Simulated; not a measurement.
# Te2OsSc6, LDA: a self-consistent calculation at fixed positions

Program: an electronic-structure code (development build), plane waves with its own PAW datasets. The cell is strained, with displaced atoms. It was generated, and needn't be a real material.

## Input

Lengths are in Å, energies in eV and positions fractional. Keys for the starting density, mixing and convergence are left out.

```yaml
crystal:
  lattice:
    - [7.287072, 0.163008, -0.142101]
    - [-3.502367, 6.244417, 0.055048]
    - [-0.071991, -0.009361, 3.769289]
  atoms:
    - { symbol: Te, position: [0.332585, 0.662569, 0.006542] }
    - { symbol: Te, position: [0.665768, 0.341488, 0.999045] }
    - { symbol: Os, position: [0.993516, 0.998199, 0.506621] }
    - { symbol: Sc, position: [0.614397, 0.006296, 0.497846] }
    - { symbol: Sc, position: [0.391205, 0.394729, 0.489794] }
    - { symbol: Sc, position: [0.008423, 0.611325, 0.500984] }
    - { symbol: Sc, position: [0.243794, 0.007281, 0.007611] }
    - { symbol: Sc, position: [0.764658, 0.765774, 0.99102] }
    - { symbol: Sc, position: [0.99884, 0.233574, 0.002219] }
kpoints:
  mp_grid: { grid: [3, 3, 5], shift: [0.0, 0.0, 0.5] }
magnetization:
  spin_polarized: false
scf:
  occupations: { method: gaussian, width: 0.161 }
  lower_state_search: "off"
hamiltonian:
  pseudopotentials: { kind: paw }
  xc: lda
basis:
  ecutwfc: 420
```

## Result

- Free energy: -37313.5250 eV per cell, -4145.9472 eV per atom (its zero depends on the PAW datasets)
- Energy extrapolated to zero smearing: -37313.4793 eV per cell
- Valence electrons: 114
- k-points at the start of the run: 23
- Spin: not polarised

Electrons near each atom are the smooth valence density's integral over a sphere (radii in Å: Te 1.40, Os 1.40, Sc 1.40). The spheres may overlap, only waves up to 11 Å⁻¹ are summed, and the values aren't ionic charges.

| Atom | Electrons |
|---|---|
| Te 1 | 14.44 |
| Te 2 | 14.44 |
| Os 3 | 15.24 |
| Sc 4 | 9.71 |
| Sc 5 | 9.75 |
| Sc 6 | 9.70 |
| Sc 7 | 9.95 |
| Sc 8 | 10.01 |
| Sc 9 | 10.05 |

Long-wave Fourier components of the smooth valence density, as its integral over the cell times exp(-iG·r), in electrons:

| h k l | d, Å | Re | Im |
|---|---|---|---|
| 1 0 0 | 6.432 | 5.93 | 0.28 |
| 0 1 0 | 6.321 | 5.44 | -0.19 |
| 1 -1 0 | 6.189 | 6.89 | 0.70 |
| 0 0 1 | 3.767 | 11.1 | -0.51 |
| 1 1 0 | 3.719 | 17.3 | 4.45 |
| 2 -1 0 | 3.639 | 16.1 | -1.05 |
| 1 -2 0 | 3.578 | 16.6 | 3.57 |
| 1 0 -1 | 3.303 | -7.41 | -1.24 |
| 1 -1 -1 | 3.263 | -7.58 | -1.28 |
| 0 1 -1 | 3.241 | -8.27 | -0.77 |
| 0 1 1 | 3.231 | -9.01 | 0.29 |
| 2 0 0 | 3.216 | 2.01 | 0.72 |
| 1 0 1 | 3.201 | -9.84 | 0.72 |
| 1 -1 1 | 3.175 | -6.85 | -0.20 |

This state isn't known to be the ground state.
